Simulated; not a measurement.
# SiCaI4Li2, LC-ωPBE: a self-consistent calculation at fixed positions

Program: an electronic-structure code (development build), plane waves with its own PAW datasets. The cell is a known structure type with other elements put in, at an estimated volume. It was generated, and needn't be a real material.

## Input

Lengths are in Å, energies in eV and positions fractional. Keys for the starting density, mixing and convergence are left out.

```yaml
crystal:
  lattice:
    - [-3.474319, 3.474319, 4.464917]
    - [3.474319, -3.474319, 4.464917]
    - [3.474319, 3.474319, -4.464917]
  atoms:
    - { symbol: Si, position: [0.0, 0.0, 0.0] }
    - { symbol: Ca, position: [0.5, 0.5, 0.0] }
    - { symbol: I, position: [0.331, 0.331, 0.378] }
    - { symbol: I, position: [0.669, 0.047, 0.0] }
    - { symbol: I, position: [0.953, 0.953, 0.622] }
    - { symbol: I, position: [0.047, 0.669, 0.0] }
    - { symbol: Li, position: [0.75, 0.25, 0.5] }
    - { symbol: Li, position: [0.25, 0.75, 0.5] }
kpoints:
  mp_grid: { grid: [2, 2, 2], shift: [0, 0, 0] }
magnetization:
  spin_polarized: false
scf:
  occupations: { method: fermi_dirac }
hamiltonian:
  pseudopotentials: { kind: paw }
  xc: lc_wpbe
basis:
  ecutwfc: 420
```

## Result

The hybrid ran on the mesh above. Its free energy and density were then corrected to a 4×4×4 mesh, by adding the change that a PBE run showed between the two meshes.

- Free energy: -32904.2432 eV per cell, -4113.0304 eV per atom (its zero depends on the PAW datasets)
- Valence electrons: 88
- k-points at the start of the run: 4
- Spin: not polarised

Electrons near each atom are the smooth valence density's integral over a sphere (radii in Å: Si 1.40, Ca 1.40, I 1.40, Li 1.40). The spheres may overlap, only waves up to 11 Å⁻¹ are summed, and the values aren't ionic charges.

| Atom | Electrons |
|---|---|
| Si 1 | 4.57 |
| Ca 2 | 8.25 |
| I 3 | 15.31 |
| I 4 | 15.31 |
| I 5 | 15.31 |
| I 6 | 15.31 |
| Li 7 | 2.69 |
| Li 8 | 2.69 |

Long-wave Fourier components of the smooth valence density, as its integral over the cell times exp(-iG·r), in electrons:

| h k l | d, Å | Re | Im |
|---|---|---|---|
| 0 1 0 | 5.484 | 8.20 | 0.00 |
| 0 1 -1 | 5.484 | 8.20 | 0.00 |
| 1 0 0 | 5.484 | 8.20 | 0.00 |
| 1 0 -1 | 5.484 | 8.20 | 0.00 |
| 0 0 1 | 4.913 | 12.9 | 0.00 |
| 1 -1 0 | 4.913 | 12.9 | 0.00 |
| 1 1 -1 | 4.465 | -6.19 | 0.00 |
| 1 -1 1 | 3.474 | -21.0 | 0.00 |
| 1 -1 -1 | 3.474 | -21.0 | 0.00 |
| 0 2 -1 | 3.304 | 9.66 | -36.6 |
| 1 1 0 | 3.304 | 9.66 | 36.6 |
| 1 1 -2 | 3.304 | 9.66 | 36.6 |
| 2 0 -1 | 3.304 | 9.66 | -36.6 |
| 0 1 1 | 2.935 | -11.1 | 19.7 |

This state isn't known to be the ground state.
